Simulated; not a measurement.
# Li3Ir4B4, PBE: a self-consistent calculation at fixed positions

Program: an electronic-structure code (development build), plane waves with its own PAW datasets. The cell is a crystal's, with a point defect. It was generated, and needn't be a real material.

## Input

Lengths are in Å, energies in eV and positions fractional. Keys for the starting density, mixing and convergence are left out.

```yaml
crystal:
  lattice:
    - [-0.000862, 4.581549, 3.059576]
    - [-0.002183, -4.578101, 3.054415]
    - [5.23113, -0.000969, -3.0596]
  atoms:
    - { symbol: Li, position: [0.489757, 0.482275, 0.000753] }
    - { symbol: Li, position: [0.029466, 0.521256, 0.51095] }
    - { symbol: Li, position: [0.999482, 0.501625, 0.992975] }
    - { symbol: Ir, position: [0.497627, 0.262628, 0.499354] }
    - { symbol: Ir, position: [0.236653, 0.991447, 0.966554] }
    - { symbol: Ir, position: [0.502323, 0.743125, 0.470745] }
    - { symbol: Ir, position: [0.759693, 0.016279, 0.023028] }
    - { symbol: B, position: [0.196806, 0.289843, 0.240424] }
    - { symbol: B, position: [0.567832, 0.969293, 0.276594] }
    - { symbol: B, position: [0.813922, 0.703571, 0.760159] }
    - { symbol: B, position: [0.447656, 0.059514, 0.747583] }
kpoints:
  mp_grid: { grid: [4, 4, 4], shift: [0.0, 0.0, 0.0] }
magnetization:
  spin_polarized: false
scf:
  occupations: { method: fermi_dirac }
  lower_state_search: "off"
hamiltonian:
  pseudopotentials: { kind: paw }
  xc: pbe
basis:
  ecutwfc: 420
```

## Result

- Free energy: -48983.0472 eV per cell, -4453.0043 eV per atom (its zero depends on the PAW datasets)
- Energy extrapolated to zero smearing: -48983.0087 eV per cell
- Valence electrons: 89
- k-points at the start of the run: 36
- Spin: not polarised

Electrons near each atom are the smooth valence density's integral over a sphere (radii in Å: Li 1.40, Ir 1.40, B 1.15). The spheres may overlap, only waves up to 11 Å⁻¹ are summed, and the values aren't ionic charges.

| Atom | Electrons |
|---|---|
| Li 1 | 3.01 |
| Li 2 | 2.93 |
| Li 3 | 2.97 |
| Ir 4 | 16.44 |
| Ir 5 | 16.48 |
| Ir 6 | 16.37 |
| Ir 7 | 16.34 |
| B 8 | 3.41 |
| B 9 | 3.36 |
| B 10 | 3.26 |
| B 11 | 3.16 |

Long-wave Fourier components of the smooth valence density, as its integral over the cell times exp(-iG·r), in electrons:

| h k l | d, Å | Re | Im |
|---|---|---|---|
| 0 0 1 | 5.230 | 2.01 | -1.45 |
| 1 -1 0 | 4.580 | -0.35 | -0.30 |
| 1 0 -1 | 4.577 | 24.2 | -2.59 |
| 1 0 0 | 4.574 | -24.8 | -0.43 |
| 0 1 -1 | 4.573 | 25.9 | -1.65 |
| 0 1 0 | 4.570 | 21.0 | -0.92 |
| 1 -1 1 | 3.446 | 10.8 | -0.33 |
| 1 -1 -1 | 3.445 | -9.64 | 0.17 |
| 1 1 -1 | 3.057 | 2.13 | -0.12 |
| 1 0 -2 | 2.877 | -19.9 | 3.72 |
| 0 1 -2 | 2.876 | 13.7 | -2.31 |
| 1 0 1 | 2.875 | 20.5 | 2.39 |
| 0 1 1 | 2.874 | 17.4 | -0.38 |
| 2 -1 -1 | 2.644 | -13.1 | -0.71 |

This state isn't known to be the ground state.
